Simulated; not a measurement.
# Re6La2, r2SCAN: a self-consistent calculation at fixed positions

Program: an electronic-structure code (development build), plane waves with its own PAW datasets. The cell is a known structure type with other elements put in, then strained and with its atoms displaced. It was generated, and needn't be a real material.

## Input

Lengths are in Å, energies in eV and positions fractional. Keys for the starting density, mixing and convergence are left out.

```yaml
crystal:
  lattice:
    - [-0.014131, 4.572817, 0.017248]
    - [4.298104, -0.014131, 0.047815]
    - [2.038849, 2.24214, -9.400723]
  atoms:
    - { symbol: Re, position: [0.489383, 0.938341, 0.008461] }
    - { symbol: Re, position: [0.986651, 0.456456, 0.998382] }
    - { symbol: Re, position: [0.760829, 0.228983, 0.507077] }
    - { symbol: Re, position: [0.231259, 0.755252, 0.527015] }
    - { symbol: Re, position: [0.389119, 0.389423, 0.240445] }
    - { symbol: Re, position: [0.571672, 0.618365, 0.728142] }
    - { symbol: La, position: [0.118948, 0.141234, 0.764132] }
    - { symbol: La, position: [0.856837, 0.893588, 0.247068] }
kpoints:
  mp_grid: { grid: [4, 4, 2], shift: [0.0, 0.0, 0.5] }
magnetization:
  spin_polarized: false
scf:
  occupations: { method: fermi_dirac, width: 0.0442 }
  lower_state_search: "off"
hamiltonian:
  pseudopotentials: { kind: paw }
  xc: r2scan
basis:
  ecutwfc: 500
```

## Result

- Free energy: -77800.7481 eV per cell, -9725.0935 eV per atom (its zero depends on the PAW datasets)
- Energy extrapolated to zero smearing: -77800.7053 eV per cell
- Valence electrons: 112
- k-points at the start of the run: 16
- Spin: not polarised

Electrons near each atom are the smooth valence density's integral over a sphere (radii in Å: Re 1.40, La 1.40). The spheres may overlap, only waves up to 11 Å⁻¹ are summed, and the values aren't ionic charges.

| Atom | Electrons |
|---|---|
| Re 1 | 13.19 |
| Re 2 | 13.27 |
| Re 3 | 13.19 |
| Re 4 | 13.23 |
| Re 5 | 13.23 |
| Re 6 | 13.33 |
| La 7 | 8.44 |
| La 8 | 8.33 |

Long-wave Fourier components of the smooth valence density, as its integral over the cell times exp(-iG·r), in electrons:

| h k l | d, Å | Re | Im |
|---|---|---|---|
| 0 0 1 | 9.431 | 0.19 | 2.25 |
| 0 0 2 | 4.716 | 8.83 | -9.48 |
| 1 0 0 | 4.452 | -7.55 | -1.42 |
| 1 0 1 | 4.436 | -1.51 | -1.11 |
| 0 1 0 | 4.210 | -5.96 | 0.63 |
| 0 1 1 | 4.170 | -7.67 | -1.62 |
| 1 0 -1 | 3.712 | 0.82 | -1.45 |
| 1 0 2 | 3.684 | 9.46 | 7.07 |
| 0 1 -1 | 3.585 | 5.30 | 0.39 |
| 0 1 2 | 3.512 | 12.7 | 3.04 |
| 0 0 3 | 3.144 | 1.57 | 5.01 |
| 1 -1 0 | 3.142 | -8.18 | 8.98 |
| 1 1 1 | 3.121 | -8.47 | -3.24 |
| 1 -1 1 | 2.990 | -1.70 | 1.76 |

This state isn't known to be the ground state.
